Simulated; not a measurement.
# In, a composed functional: a self-consistent calculation at fixed positions

Program: an electronic-structure code (development build), plane waves with its own PAW datasets. The cell is a known structure type with other elements put in, at an estimated volume. It was generated, and needn't be a real material.

## Input

Lengths are in Å, energies in eV and positions fractional. Keys for the starting density, mixing and convergence are left out.

```yaml
crystal:
  lattice:
    - [0.0, 2.442438, 2.442438]
    - [2.442438, 0.0, 2.442438]
    - [2.442438, 2.442438, 0.0]
  atoms:
    - { symbol: In, position: [0.0, 0.0, 0.0] }
kpoints:
  mp_grid: { grid: [4, 4, 4], shift: [0, 0, 0] }
magnetization:
  spin_polarized: false
scf:
  occupations: { method: fermi_dirac }
hamiltonian:
  pseudopotentials: { kind: paw }
  xc:
    exchange: pbe
    correlation: pbe
    exx: { coeff: 0.419, omega: 0.194 }
basis:
  ecutwfc: 420
```

## Result

The hybrid ran on the mesh above. Its free energy and density were then corrected to a 6×6×6 mesh, by adding the change that a PBE run showed between the two meshes.

- Free energy: -5604.3187 eV per cell, -5604.3187 eV per atom (its zero depends on the PAW datasets)
- Valence electrons: 13
- k-points at the start of the run: 8
- Spin: not polarised

Electrons near each atom are the smooth valence density's integral over a sphere (radii in Å: In 1.40). The spheres may overlap, only waves up to 11 Å⁻¹ are summed, and the values aren't ionic charges.

| Atom | Electrons |
|---|---|
| In 1 | 11.29 |

Long-wave Fourier components of the smooth valence density, as its integral over the cell times exp(-iG·r), in electrons:

| h k l | d, Å | Re | Im |
|---|---|---|---|
| 0 0 1 | 2.820 | 7.11 | 0.00 |
| 0 1 0 | 2.820 | 7.11 | 0.00 |
| 1 0 0 | 2.820 | 7.11 | 0.00 |
| 1 1 1 | 2.820 | 7.11 | 0.00 |
| 0 1 1 | 2.442 | 6.15 | 0.00 |
| 1 0 1 | 2.442 | 6.15 | 0.00 |
| 1 1 0 | 2.442 | 6.15 | 0.00 |
| 0 1 -1 | 1.727 | 3.81 | 0.00 |
| 1 0 -1 | 1.727 | 3.81 | 0.00 |
| 1 1 2 | 1.727 | 3.81 | 0.00 |
| 1 2 1 | 1.727 | 3.81 | 0.00 |
| 1 -1 0 | 1.727 | 3.81 | 0.00 |
| 2 1 1 | 1.727 | 3.81 | 0.00 |
| 0 1 2 | 1.473 | 2.75 | 0.00 |

This state isn't known to be the ground state.
